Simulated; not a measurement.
# CsHg2Cl3Se4In2, a composed functional: a self-consistent calculation at fixed positions

Program: an electronic-structure code (development build), plane waves with its own PAW datasets. The cell is a stack of two films. It was generated, and needn't be a real material.

## Input

Lengths are in Å, energies in eV and positions fractional. Keys for the starting density, mixing and convergence are left out.

```yaml
crystal:
  lattice:
    - [5.665581, 0.079915, -0.109677]
    - [0.079915, 5.796941, 0.047087]
    - [-0.235593, 0.101145, 12.344269]
  atoms:
    - { symbol: Cs, position: [0.951821, 0.29764, 0.318046] }
    - { symbol: Hg, position: [0.448703, 0.793208, 0.110205] }
    - { symbol: Cl, position: [0.945747, 0.805246, 0.10596] }
    - { symbol: Cl, position: [0.457064, 0.314056, 0.103574] }
    - { symbol: Cl, position: [0.447465, 0.792904, 0.314953] }
    - { symbol: Se, position: [0.273464, 0.341616, 0.491204] }
    - { symbol: Se, position: [0.771694, 0.315401, 0.77751] }
    - { symbol: Se, position: [0.833546, 0.799753, 0.500457] }
    - { symbol: Se, position: [0.316123, 0.850934, 0.784288] }
    - { symbol: Hg, position: [0.040512, 0.069283, 0.638885] }
    - { symbol: In, position: [0.046695, 0.579086, 0.894353] }
    - { symbol: In, position: [0.554395, 0.568351, 0.634739] }
kpoints:
  mp_grid: { grid: [3, 3, 2], shift: [0.5, 0.0, 0.5] }
magnetization:
  spin_polarized: false
scf:
  occupations: { method: fermi_dirac }
  lower_state_search: "off"
hamiltonian:
  pseudopotentials: { kind: paw }
  xc: { exchange: r2scan, correlation: pbesol }
total_charge: -1
basis:
  ecutwfc: 500
```

## Result

- Free energy: -69819.2133 eV per cell, -5818.2678 eV per atom (its zero depends on the PAW datasets)
- Energy extrapolated to zero smearing: -69819.1152 eV per cell
- Valence electrons: 161
- k-points at the start of the run: 9
- Spin: not polarised

Electrons near each atom are the smooth valence density's integral over a sphere (radii in Å: Cs 1.40, Hg 1.40, Cl 1.28, Se 1.40, In 1.40). The spheres may overlap, only waves up to 11 Å⁻¹ are summed, and the values aren't ionic charges.

| Atom | Electrons |
|---|---|
| Cs 1 | 6.75 |
| Hg 2 | 18.39 |
| Cl 3 | 6.18 |
| Cl 4 | 6.18 |
| Cl 5 | 6.22 |
| Se 6 | 15.02 |
| Se 7 | 15.09 |
| Se 8 | 14.97 |
| Se 9 | 15.04 |
| Hg 10 | 18.58 |
| In 11 | 11.30 |
| In 12 | 11.34 |

Long-wave Fourier components of the smooth valence density, as its integral over the cell times exp(-iG·r), in electrons:

| h k l | d, Å | Re | Im |
|---|---|---|---|
| 0 0 1 | 12.336 | -16.7 | 27.2 |
| 0 0 2 | 6.168 | -1.72 | -24.7 |
| 0 1 0 | 5.795 | -0.22 | 18.6 |
| 1 0 0 | 5.661 | 1.96 | -9.68 |
| 0 1 1 | 5.280 | 7.05 | 16.3 |
| 1 0 -1 | 5.222 | -11.9 | -22.1 |
| 0 1 -1 | 5.211 | -13.6 | 17.3 |
| 1 0 1 | 5.071 | -17.2 | 13.3 |
| 0 1 2 | 4.260 | 0.99 | -9.31 |
| 1 0 -2 | 4.254 | 5.98 | -19.5 |
| 0 1 -2 | 4.188 | -16.5 | 23.8 |
| 0 0 3 | 4.112 | -24.7 | -21.4 |
| 1 1 0 | 4.108 | 12.8 | -24.3 |
| 1 0 2 | 4.092 | 5.31 | 11.2 |

This state isn't known to be the ground state.
